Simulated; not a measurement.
# Ni2SrSb2, a composed functional: a self-consistent calculation at fixed positions

Program: an electronic-structure code (development build), plane waves with its own PAW datasets. The cell is strained, with displaced atoms. It was generated, and needn't be a real material.

## Input

Lengths are in Å, energies in eV and positions fractional. Keys for the starting density, mixing and convergence are left out.

```yaml
crystal:
  lattice:
    - [0.043481, 4.587638, 0.128504]
    - [4.36987, 0.043481, -0.031558]
    - [2.244799, 2.160322, -5.581643]
  atoms:
    - { symbol: Ni, position: [0.775461, 0.251445, 0.509506] }
    - { symbol: Ni, position: [0.250995, 0.740835, 0.491797] }
    - { symbol: Sr, position: [0.994459, 0.980388, 0.008895] }
    - { symbol: Sb, position: [0.379287, 0.381624, 0.244465] }
    - { symbol: Sb, position: [0.647907, 0.634165, 0.76061] }
kpoints:
  mp_grid: { grid: [4, 5, 3], shift: [0.0, 0.0, 0.5] }
magnetization:
  spin_polarized: false
scf:
  occupations: { method: fermi_dirac, width: 0.0429 }
  lower_state_search: "off"
hamiltonian:
  pseudopotentials: { kind: paw }
  xc: { exchange: r2scan, correlation: pbe }
basis:
  ecutwfc: 500
```

## Result

- Free energy: -28243.4233 eV per cell, -5648.6847 eV per atom (its zero depends on the PAW datasets)
- Energy extrapolated to zero smearing: -28243.4117 eV per cell
- Valence electrons: 76
- k-points at the start of the run: 31
- Spin: not polarised

Electrons near each atom are the smooth valence density's integral over a sphere (radii in Å: Ni 1.38, Sr 1.40, Sb 1.40). The spheres may overlap, only waves up to 11 Å⁻¹ are summed, and the values aren't ionic charges.

| Atom | Electrons |
|---|---|
| Ni 1 | 17.44 |
| Ni 2 | 17.44 |
| Sr 3 | 8.03 |
| Sb 4 | 13.26 |
| Sb 5 | 13.26 |

Long-wave Fourier components of the smooth valence density, as the integral over the cell of the density times exp(-iG·r), in electrons:

| h k l | d, Å | Re | Im |
|---|---|---|---|
| 0 0 1 | 5.623 | -24.2 | -0.31 |
| 1 0 0 | 4.328 | -6.11 | 1.32 |
| 1 0 1 | 4.163 | -15.0 | 1.98 |
| 0 1 1 | 4.093 | -7.44 | 1.56 |
| 0 1 0 | 4.052 | -10.2 | 1.50 |
| 1 1 1 | 3.194 | -4.48 | -0.54 |
| 1 -1 0 | 3.131 | -4.60 | 1.91 |
| 1 0 -1 | 2.984 | 16.6 | -0.41 |
| 0 1 2 | 2.866 | 11.1 | -0.88 |
| 1 0 2 | 2.825 | 19.0 | -1.93 |
| 0 1 -1 | 2.824 | 14.9 | 0.36 |
| 0 0 2 | 2.812 | 13.6 | -0.14 |
| 1 1 0 | 2.811 | 29.3 | -0.72 |
| 1 -1 -1 | 2.794 | 30.4 | -2.87 |

This state isn't known to be the ground state. Spin polarisation was switched off, and a magnetic state may lie much lower.
